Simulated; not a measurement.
# Hg2Sn4S8, LDA: a self-consistent calculation at fixed positions

Program: an electronic-structure code (development build), plane waves with its own PAW datasets. The cell is a known structure type with other elements put in, at an estimated volume. It was generated, and needn't be a real material.

## Input

Lengths are in Å, energies in eV and positions fractional. Keys for the starting density, mixing and convergence are left out.

```yaml
crystal:
  lattice:
    - [0.0, 5.350474, 5.350474]
    - [5.350474, 0.0, 5.350474]
    - [5.350474, 5.350474, 0.0]
  atoms:
    - { symbol: Hg, position: [0.0, 0.0, 0.0] }
    - { symbol: Hg, position: [0.25, 0.25, 0.25] }
    - { symbol: Sn, position: [0.625, 0.625, 0.625] }
    - { symbol: Sn, position: [0.125, 0.625, 0.625] }
    - { symbol: Sn, position: [0.625, 0.625, 0.125] }
    - { symbol: Sn, position: [0.625, 0.125, 0.625] }
    - { symbol: S, position: [0.388, 0.388, 0.388] }
    - { symbol: S, position: [0.414, 0.862, 0.862] }
    - { symbol: S, position: [0.388, 0.388, 0.836] }
    - { symbol: S, position: [0.862, 0.414, 0.862] }
    - { symbol: S, position: [0.836, 0.388, 0.388] }
    - { symbol: S, position: [0.862, 0.862, 0.862] }
    - { symbol: S, position: [0.388, 0.836, 0.388] }
    - { symbol: S, position: [0.862, 0.862, 0.414] }
kpoints:
  mp_grid: { grid: [3, 3, 3], shift: [0.0, 0.0, 0.0] }
magnetization:
  spin_polarized: false
scf:
  occupations: { method: methfessel_paxton, width: 0.0166 }
  lower_state_search: "off"
hamiltonian:
  pseudopotentials: { kind: paw }
  xc: lda
basis:
  ecutwfc: 420
```

## Result

- Free energy: -57521.4434 eV per cell, -4108.6745 eV per atom (its zero depends on the PAW datasets)
- Energy extrapolated to zero smearing: -57521.4427 eV per cell
- Valence electrons: 144
- k-points at the start of the run: 4
- Spin: not polarised

Electrons near each atom are the smooth valence density's integral over a sphere (radii in Å: Hg 1.40, Sn 1.40, S 1.32). The spheres may overlap, only waves up to 11 Å⁻¹ are summed, and the values aren't ionic charges.

| Atom | Electrons |
|---|---|
| Hg 1 | 18.60 |
| Hg 2 | 18.60 |
| Sn 3 | 12.43 |
| Sn 4 | 12.43 |
| Sn 5 | 12.43 |
| Sn 6 | 12.43 |
| S 7 | 5.40 |
| S 8 | 5.40 |
| S 9 | 5.40 |
| S 10 | 5.40 |
| S 11 | 5.40 |
| S 12 | 5.40 |
| S 13 | 5.40 |
| S 14 | 5.40 |

Long-wave Fourier components of the smooth valence density, as its integral over the cell times exp(-iG·r), in electrons:

| h k l | d, Å | Re | Im |
|---|---|---|---|
| 0 0 1 | 6.178 | -2.63 | 2.63 |
| 0 1 0 | 6.178 | -2.63 | 2.63 |
| 1 0 0 | 6.178 | -2.63 | 2.63 |
| 1 1 1 | 6.178 | -2.63 | -2.63 |
| 1 2 1 | 3.783 | 30.0 | 0.00 |
| 2 1 1 | 3.783 | 30.0 | 0.00 |
| 0 1 -1 | 3.783 | 30.0 | 0.00 |
| 1 0 -1 | 3.783 | 30.0 | 0.00 |
| 1 1 2 | 3.783 | 30.0 | 0.00 |
| 1 -1 0 | 3.783 | 30.0 | 0.00 |
| 0 1 2 | 3.227 | 24.6 | 24.6 |
| 0 2 1 | 3.227 | 24.6 | 24.6 |
| 1 0 2 | 3.227 | 24.6 | 24.6 |
| 1 1 -1 | 3.227 | 24.6 | -24.6 |

This state isn't known to be the ground state.
